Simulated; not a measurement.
# Fe2SnTi, PBE: a self-consistent calculation at fixed positions

Program: an electronic-structure code (development build), plane waves with its own PAW datasets. The cell matches entry 1522218 of the Crystallography Open Database, at 1.011 times its volume per atom.

## Input

Lengths are in Å, energies in eV and positions fractional. Keys for the starting density, mixing and convergence are left out.

```yaml
crystal:
  lattice:
    - [0.0, 3.04814901, 3.04814901]
    - [3.04814901, 0.0, 3.04814901]
    - [3.04814901, 3.04814901, 0.0]
  atoms:
    - { symbol: Fe, position: [0.25, 0.25, 0.25], spin: 4, spin_axis: [-0.50645, -0.10649, 0.85567] }
    - { symbol: Fe, position: [0.75, 0.75, 0.75], spin: 4, spin_axis: [-0.46614, 0.85386, 0.2316] }
    - { symbol: Sn, position: [0.0, 0.0, 0.0] }
    - { symbol: Ti, position: [0.5, 0.5, 0.5], spin: 1, spin_axis: [-0.17264, 0.9849, 0.01326] }
kpoints:
  mp_grid: { grid: [5, 5, 5], shift: [0.0, 0.0, 0.0] }
magnetization:
  noncollinear: true
  spin_orbit: false
scf:
  occupations: { method: fermi_dirac }
hamiltonian:
  pseudopotentials: { kind: paw }
  xc: pbe
basis:
  ecutwfc: 420
```

## Result

- Free energy: -17485.8861 eV per cell, -4371.4715 eV per atom (its zero depends on the PAW datasets)
- Energy extrapolated to zero smearing: -17485.8683 eV per cell
- Valence electrons: 58
- k-points at the start of the run: 14
- Spin: spinor wavefunctions, with every site's spin moment under 0.01 μB

Electrons near each atom are the smooth valence density's integral over a sphere (radii in Å: Fe 1.40, Sn 1.40, Ti 1.40). The spheres may overlap, only waves up to 11 Å⁻¹ are summed, and the values aren't ionic charges.

| Atom | Electrons |
|---|---|
| Fe 1 | 15.89 |
| Fe 2 | 15.89 |
| Sn 3 | 12.65 |
| Ti 4 | 11.10 |

Long-wave Fourier components of the smooth valence density, as its integral over the cell times exp(-iG·r), in electrons:

| h k l | d, Å | Re | Im |
|---|---|---|---|
| 0 0 1 | 3.520 | 1.05 | 0.00 |
| 0 1 0 | 3.520 | 1.05 | 0.00 |
| 1 0 0 | 3.520 | 1.05 | 0.00 |
| 1 1 1 | 3.520 | 1.05 | 0.00 |
| 0 1 1 | 3.048 | -7.53 | 0.00 |
| 1 0 1 | 3.048 | -7.53 | 0.00 |
| 1 1 0 | 3.048 | -7.53 | 0.00 |
| 0 1 -1 | 2.155 | 29.0 | 0.00 |
| 1 0 -1 | 2.155 | 29.0 | 0.00 |
| 1 1 2 | 2.155 | 29.0 | 0.00 |
| 1 2 1 | 2.155 | 29.0 | 0.00 |
| 1 -1 0 | 2.155 | 29.0 | 0.00 |
| 2 1 1 | 2.155 | 29.0 | 0.00 |
| 0 1 2 | 1.838 | 0.37 | 0.00 |

This state isn't known to be the ground state.
